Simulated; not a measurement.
# In2Ga2Au2, PBE: a self-consistent calculation at fixed positions

Program: an electronic-structure code (development build), plane waves with its own PAW datasets. The cell is a known structure type with other elements put in, then strained and with its atoms displaced. It was generated, and needn't be a real material.

## Input

Lengths are in Å, energies in eV and positions fractional. Keys for the starting density, mixing and convergence are left out.

```yaml
crystal:
  lattice:
    - [4.305764, -0.012395, -0.046882]
    - [-2.163617, 3.791737, 0.011565]
    - [-0.076187, -0.022285, 7.377112]
  atoms:
    - { symbol: In, position: [0.271014, 0.634726, 0.294352] }
    - { symbol: In, position: [0.638864, 0.318627, 0.826142] }
    - { symbol: Ga, position: [0.93294, 0.931089, 0.005879] }
    - { symbol: Ga, position: [0.036675, 0.999715, 0.492242] }
    - { symbol: Au, position: [0.239982, 0.604158, 0.752155] }
    - { symbol: Au, position: [0.631979, 0.300065, 0.1854] }
kpoints:
  mp_grid: { grid: [5, 5, 3], shift: [0.0, 0.5, 0.5] }
magnetization:
  spin_polarized: false
scf:
  occupations: { method: fermi_dirac }
  lower_state_search: "off"
hamiltonian:
  pseudopotentials: { kind: paw }
  xc: pbe
basis:
  ecutwfc: 420
```

## Result

- Free energy: -45058.9170 eV per cell, -7509.8195 eV per atom (its zero depends on the PAW datasets)
- Energy extrapolated to zero smearing: -45058.8851 eV per cell
- Valence electrons: 90
- k-points at the start of the run: 38
- Spin: not polarised

Electrons near each atom are the smooth valence density's integral over a sphere (radii in Å: In 1.40, Ga 1.40, Au 1.40). The spheres may overlap, only waves up to 11 Å⁻¹ are summed, and the values aren't ionic charges.

| Atom | Electrons |
|---|---|
| In 1 | 11.68 |
| In 2 | 11.91 |
| Ga 3 | 11.96 |
| Ga 4 | 11.79 |
| Au 5 | 18.08 |
| Au 6 | 18.07 |

Long-wave Fourier components of the smooth valence density, as its integral over the cell times exp(-iG·r), in electrons:

| h k l | d, Å | Re | Im |
|---|---|---|---|
| 0 0 1 | 7.376 | 9.27 | -0.47 |
| 0 1 0 | 3.785 | -5.73 | -1.92 |
| 1 -1 0 | 3.752 | -5.65 | -5.37 |
| 1 0 0 | 3.733 | 3.71 | -3.75 |
| 0 0 2 | 3.688 | -15.7 | 2.62 |
| 0 1 -1 | 3.376 | 3.59 | -0.73 |
| 1 -1 -1 | 3.365 | 4.93 | -5.96 |
| 1 0 -1 | 3.360 | -14.2 | 10.5 |
| 0 1 1 | 3.359 | -8.90 | -11.0 |
| 1 -1 1 | 3.323 | -9.78 | -8.64 |
| 1 0 1 | 3.302 | 1.89 | 18.9 |
| 1 0 -2 | 2.652 | 17.5 | 7.95 |
| 1 -1 -2 | 2.651 | 36.5 | -3.48 |
| 0 1 -2 | 2.650 | 36.5 | 5.54 |

This state isn't known to be the ground state.
